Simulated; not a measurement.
# TeNi3O5, a composed functional: a self-consistent calculation at fixed positions

Program: an electronic-structure code (development build), plane waves with its own PAW datasets. The cell is a crystal's, with a point defect. It was generated, and needn't be a real material.

## Input

Lengths are in Å, energies in eV and positions fractional. Keys for the starting density, mixing and convergence are left out.

```yaml
crystal:
  lattice:
    - [5.290116, -0.11103, 0.028204]
    - [-2.741213, 4.557135, -0.316146]
    - [-2.651769, 1.242688, 4.484956]
  atoms:
    - { symbol: Te, position: [0.112857, 0.831839, 0.423248] }
    - { symbol: Ni, position: [0.642174, 0.36917, 0.954468] }
    - { symbol: Ni, position: [0.357095, 0.6498, 0.074866] }
    - { symbol: O, position: [0.457093, 0.217717, 0.273575] }
    - { symbol: O, position: [0.717315, 0.92237, 0.215071] }
    - { symbol: O, position: [0.071959, 0.582715, 0.25628] }
    - { symbol: Ni, position: [0.887061, 0.156197, 0.579983] }
    - { symbol: O, position: [0.588072, 0.743939, 0.746377] }
    - { symbol: O, position: [0.27678, 0.074163, 0.735434] }
kpoints:
  mp_grid: { grid: [4, 4, 4], shift: [0.0, 0.0, 0.5] }
magnetization:
  spin_polarized: false
scf:
  occupations: { method: fermi_dirac, width: 0.0141 }
  lower_state_search: "off"
hamiltonian:
  pseudopotentials: { kind: paw }
  xc:
    exchange: { pbe: { weight: 1.0, kappa: 1.134, mu: 0.1041 } }
    correlation: pbe
basis:
  ecutwfc: 420
```

## Result

- Free energy: -27030.6015 eV per cell, -3003.4002 eV per atom (its zero depends on the PAW datasets)
- Energy extrapolated to zero smearing: -27030.5987 eV per cell
- Valence electrons: 100
- k-points at the start of the run: 32
- Spin: not polarised

Electrons near each atom are the smooth valence density's integral over a sphere (radii in Å: Te 1.40, Ni 1.38, O 0.95). The spheres may overlap, only waves up to 11 Å⁻¹ are summed, and the values aren't ionic charges.

| Atom | Electrons |
|---|---|
| Te 1 | 14.76 |
| Ni 2 | 17.80 |
| Ni 3 | 18.05 |
| O 4 | 5.56 |
| O 5 | 5.70 |
| O 6 | 5.83 |
| Ni 7 | 17.39 |
| O 8 | 5.49 |
| O 9 | 5.60 |

Long-wave Fourier components of the smooth valence density, as its integral over the cell times exp(-iG·r), in electrons:

| h k l | d, Å | Re | Im |
|---|---|---|---|
| 0 0 1 | 4.568 | 4.04 | -5.71 |
| 0 1 0 | 4.427 | 0.39 | 1.45 |
| 1 -1 -1 | 4.293 | -0.25 | -11.5 |
| 1 0 0 | 4.174 | -5.43 | 1.46 |
| 1 -1 0 | 3.981 | -9.10 | 2.39 |
| 1 0 -1 | 3.854 | -21.0 | 0.92 |
| 0 1 1 | 3.532 | -12.5 | 9.66 |
| 0 1 -1 | 2.914 | -39.6 | -1.27 |
| 1 -1 -2 | 2.661 | -42.1 | -0.86 |
| 2 -1 -1 | 2.643 | 37.5 | 0.62 |
| 1 -2 -1 | 2.642 | 35.1 | 9.39 |
| 1 0 1 | 2.642 | -39.1 | -0.36 |
| 1 1 0 | 2.550 | 33.6 | 1.20 |
| 1 -1 1 | 2.441 | -2.26 | 3.14 |

This state isn't known to be the ground state.
